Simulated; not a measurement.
# Sb2LuB2, PBE: a self-consistent calculation at fixed positions

Program: an electronic-structure code (development build), plane waves with its own PAW datasets. The cell is a known structure type with other elements put in, then strained and with its atoms displaced. It was generated, and needn't be a real material.

## Input

Lengths are in Å, energies in eV and positions fractional. Keys for the starting density, mixing and convergence are left out.

```yaml
crystal:
  lattice:
    - [-0.04812, 4.001122, -0.109378]
    - [4.002261, -0.04812, -0.053254]
    - [2.047751, 2.121671, -5.320539]
  atoms:
    - { symbol: Sb, position: [0.748908, 0.257465, 0.503013] }
    - { symbol: Sb, position: [0.224168, 0.742151, 0.507575] }
    - { symbol: Lu, position: [0.006815, 0.986773, 0.999054] }
    - { symbol: B, position: [0.367017, 0.383591, 0.248769] }
    - { symbol: B, position: [0.620967, 0.621438, 0.753245] }
kpoints:
  mp_grid: { grid: [5, 5, 4], shift: [0.0, 0.0, 0.0] }
magnetization:
  spin_polarized: false
scf:
  occupations: { method: cold, width: 0.0775 }
  lower_state_search: "off"
hamiltonian:
  pseudopotentials: { kind: paw }
  xc: pbe
basis:
  ecutwfc: 420
```

## Result

- Free energy: -28007.0209 eV per cell, -5601.4042 eV per atom (its zero depends on the PAW datasets)
- Energy extrapolated to zero smearing: -28007.0200 eV per cell
- Valence electrons: 61
- k-points at the start of the run: 51
- Spin: not polarised

Electrons near each atom are the smooth valence density's integral over a sphere (radii in Å: Sb 1.40, Lu 1.40, B 1.15). The spheres may overlap, only waves up to 11 Å⁻¹ are summed, and the values aren't ionic charges.

| Atom | Electrons |
|---|---|
| Sb 1 | 13.51 |
| Sb 2 | 13.51 |
| Lu 3 | 22.80 |
| B 4 | 2.63 |
| B 5 | 2.68 |

Long-wave Fourier components of the smooth valence density, as its integral over the cell times exp(-iG·r), in electrons:

| h k l | d, Å | Re | Im |
|---|---|---|---|
| 0 0 1 | 5.232 | -2.86 | 0.95 |
| 1 0 1 | 3.804 | 15.3 | -0.87 |
| 0 1 1 | 3.772 | 17.3 | 1.75 |
| 0 1 0 | 3.702 | 15.3 | 1.64 |
| 1 0 0 | 3.666 | 18.0 | -0.79 |
| 1 -1 0 | 2.863 | 2.13 | -3.39 |
| 1 1 1 | 2.792 | 2.28 | -0.08 |
| 1 0 2 | 2.703 | 18.4 | -0.45 |
| 0 1 2 | 2.666 | 17.1 | 1.49 |
| 0 0 2 | 2.616 | 29.2 | -0.82 |
| 0 1 -1 | 2.593 | 17.9 | 1.22 |
| 1 0 -1 | 2.558 | 15.4 | -0.85 |
| 1 -1 1 | 2.533 | 30.5 | -1.06 |
| 1 1 2 | 2.525 | 30.4 | 1.10 |

This state isn't known to be the ground state.
